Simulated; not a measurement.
# Bi3Se4Te2, r2SCAN: a self-consistent calculation at fixed positions

Program: an electronic-structure code (development build), plane waves with its own PAW datasets. The cell is a crystal's, with a point defect. It was generated, and needn't be a real material.

## Input

Lengths are in Å, energies in eV and positions fractional. Keys for the starting density, mixing and convergence are left out.

```yaml
crystal:
  lattice:
    - [6.082223, 3.557012, -0.103115]
    - [-2.086994, 3.660219, -0.015564]
    - [-2.158842, 1.136865, 9.29468]
  atoms:
    - { symbol: Bi, position: [0.660575, 0.020898, 0.170558] }
    - { symbol: Bi, position: [0.285687, 0.060509, 0.775005] }
    - { symbol: Bi, position: [0.805685, 0.634451, 0.821675] }
    - { symbol: Se, position: [0.095229, 0.645036, 0.608736] }
    - { symbol: Se, position: [0.61453, 0.201484, 0.643844] }
    - { symbol: Se, position: [0.440916, 0.831774, 0.386381] }
    - { symbol: Se, position: [0.856179, 0.271256, 0.410206] }
    - { symbol: Te, position: [0.996173, 0.946077, 0.980588] }
    - { symbol: Te, position: [0.442824, 0.467297, 0.994794] }
kpoints:
  mp_grid: { grid: [3, 5, 2], shift: [0.5, 0.0, 0.0] }
magnetization:
  spin_polarized: false
scf:
  occupations: { method: fermi_dirac }
  lower_state_search: "off"
hamiltonian:
  pseudopotentials: { kind: paw }
  xc: r2scan
basis:
  ecutwfc: 500
```

## Result

- Free energy: -73132.2947 eV per cell, -8125.8105 eV per atom (its zero depends on the PAW datasets)
- Energy extrapolated to zero smearing: -73132.1529 eV per cell
- Valence electrons: 141
- k-points at the start of the run: 16
- Spin: not polarised

Electrons near each atom are the smooth valence density's integral over a sphere (radii in Å: Bi 1.40, Se 1.40, Te 1.40). The spheres may overlap, only waves up to 11 Å⁻¹ are summed, and the values aren't ionic charges.

| Atom | Electrons |
|---|---|
| Bi 1 | 12.83 |
| Bi 2 | 12.77 |
| Bi 3 | 12.91 |
| Se 4 | 14.86 |
| Se 5 | 14.89 |
| Se 6 | 14.70 |
| Se 7 | 14.71 |
| Te 8 | 14.33 |
| Te 9 | 14.28 |

Long-wave Fourier components of the smooth valence density, as its integral over the cell times exp(-iG·r), in electrons:

| h k l | d, Å | Re | Im |
|---|---|---|---|
| 0 0 1 | 9.282 | -1.27 | 19.6 |
| 1 0 0 | 6.962 | -7.94 | 13.4 |
| 1 0 -1 | 6.034 | -11.8 | -12.6 |
| 1 0 1 | 5.198 | 9.56 | 9.02 |
| 0 0 2 | 4.641 | 8.38 | 5.98 |
| 1 0 -2 | 4.170 | 9.82 | -7.96 |
| 0 1 0 | 4.115 | 13.0 | 0.43 |
| 0 1 1 | 4.102 | 2.33 | -4.25 |
| 1 0 2 | 3.613 | 8.34 | -1.73 |
| 1 1 0 | 3.612 | 12.2 | 9.61 |
| 1 -1 -1 | 3.573 | 12.6 | -15.7 |
| 1 1 1 | 3.497 | -6.84 | 3.05 |
| 0 1 -1 | 3.494 | 3.63 | 13.9 |
| 2 0 0 | 3.481 | 11.3 | 5.72 |

This state isn't known to be the ground state.
